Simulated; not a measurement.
# CsAs, r2SCAN: a self-consistent calculation at fixed positions

Program: an electronic-structure code (development build), plane waves with its own PAW datasets. The cell is a known structure type with other elements put in, then strained and with its atoms displaced. It was generated, and needn't be a real material.

## Input

Lengths are in Å, energies in eV and positions fractional. Keys for the starting density, mixing and convergence are left out.

```yaml
crystal:
  lattice:
    - [-0.011785, 3.195482, 3.210617]
    - [3.21769, 0.021019, 3.177813]
    - [3.28822, 3.233207, -0.04951]
  atoms:
    - { symbol: Cs, position: [0.978599, 0.964925, 0.99976] }
    - { symbol: As, position: [0.475576, 0.545892, 0.452369] }
kpoints:
  mp_grid: { grid: [5, 5, 5], shift: [0.5, 0.0, 0.5] }
magnetization:
  spin_polarized: false
scf:
  occupations: { method: gaussian, width: 0.2924 }
  lower_state_search: "off"
hamiltonian:
  pseudopotentials: { kind: paw }
  xc: r2scan
basis:
  ecutwfc: 500
```

## Result

- Free energy: -10548.7707 eV per cell, -5274.3853 eV per atom (its zero depends on the PAW datasets)
- Energy extrapolated to zero smearing: -10548.6858 eV per cell
- Valence electrons: 24
- k-points at the start of the run: 63
- Spin: not polarised

Electrons near each atom are the smooth valence density's integral over a sphere (radii in Å: Cs 1.40, As 1.40). The spheres may overlap, only waves up to 11 Å⁻¹ are summed, and the values aren't ionic charges.

| Atom | Electrons |
|---|---|
| Cs 1 | 6.73 |
| As 2 | 13.87 |

Long-wave Fourier components of the smooth valence density, as its integral over the cell times exp(-iG·r), in electrons:

| h k l | d, Å | Re | Im |
|---|---|---|---|
| 0 0 1 | 3.787 | -6.65 | -3.38 |
| 1 0 0 | 3.728 | -7.07 | -1.17 |
| 1 1 1 | 3.710 | -7.28 | -0.39 |
| 0 1 0 | 3.679 | -6.77 | 4.12 |
| 0 1 1 | 3.258 | 14.0 | 0.87 |
| 1 1 0 | 3.218 | 13.7 | -0.26 |
| 1 0 1 | 3.203 | 12.8 | 5.07 |
| 1 0 -1 | 2.319 | 9.47 | -1.01 |
| 1 1 2 | 2.305 | 8.53 | 4.11 |
| 0 1 -1 | 2.276 | 7.93 | -4.22 |
| 2 1 1 | 2.265 | 8.74 | 3.09 |
| 1 -1 0 | 2.264 | 8.46 | 3.33 |
| 1 2 1 | 2.261 | 8.97 | -0.34 |
| 0 1 2 | 1.984 | -6.15 | -2.01 |

This state isn't known to be the ground state.
